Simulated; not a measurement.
# ErSnPd2, PBE: a self-consistent calculation at fixed positions

Program: an electronic-structure code (development build), plane waves with its own PAW datasets. The cell is strained, with displaced atoms. It was generated, and needn't be a real material.

## Input

Lengths are in Å, energies in eV and positions fractional. Keys for the starting density, mixing and convergence are left out.

```yaml
crystal:
  lattice:
    - [0.00669, 3.197519, 3.500553]
    - [3.277461, 0.072998, 3.434245]
    - [3.465442, 3.319192, -0.114983]
  atoms:
    - { symbol: Er, position: [0.983753, 0.010172, 0.014553] }
    - { symbol: Sn, position: [0.478724, 0.506801, 0.50962] }
    - { symbol: Pd, position: [0.258798, 0.250755, 0.223032] }
    - { symbol: Pd, position: [0.75018, 0.770081, 0.745422] }
kpoints:
  mp_grid: { grid: [5, 5, 5], shift: [0.5, 0.5, 0.0] }
magnetization:
  spin_polarized: false
scf:
  occupations: { method: fermi_dirac }
  lower_state_search: "off"
hamiltonian:
  pseudopotentials: { kind: paw }
  xc: pbe
basis:
  ecutwfc: 420
```

## Result

- Free energy: -32058.8773 eV per cell, -8014.7193 eV per atom (its zero depends on the PAW datasets)
- Energy extrapolated to zero smearing: -32058.5643 eV per cell
- Valence electrons: 72
- k-points at the start of the run: 63
- Spin: not polarised

Electrons near each atom are the smooth valence density's integral over a sphere (radii in Å: Er 1.40, Sn 1.40, Pd 1.40). The spheres may overlap, only waves up to 11 Å⁻¹ are summed, and the values aren't ionic charges.

| Atom | Electrons |
|---|---|
| Er 1 | 20.14 |
| Sn 2 | 12.30 |
| Pd 3 | 17.32 |
| Pd 4 | 17.32 |

Long-wave Fourier components of the smooth valence density, as the integral over the cell of the density times exp(-iG·r), in electrons:

| h k l | d, Å | Re | Im |
|---|---|---|---|
| 0 0 1 | 4.048 | 8.91 | -0.76 |
| 1 1 1 | 3.878 | 4.02 | -1.21 |
| 1 0 0 | 3.849 | 6.16 | 0.42 |
| 0 1 0 | 3.758 | 8.49 | -0.74 |
| 1 1 0 | 3.521 | -0.82 | 3.91 |
| 0 1 1 | 3.360 | -0.85 | -4.19 |
| 1 0 1 | 3.217 | -0.75 | -0.95 |
| 1 0 -1 | 2.497 | 38.5 | 1.25 |
| 1 1 2 | 2.395 | 37.0 | -0.02 |
| 0 1 -1 | 2.390 | 37.2 | -2.63 |
| 1 2 1 | 2.370 | 36.7 | -2.60 |
| 2 1 1 | 2.361 | 36.8 | 1.20 |
| 1 -1 0 | 2.259 | 34.8 | 3.63 |
| 1 1 -1 | 2.147 | 4.77 | 0.68 |

This state isn't known to be the ground state. Spin polarisation was switched off, and a magnetic state may lie much lower.
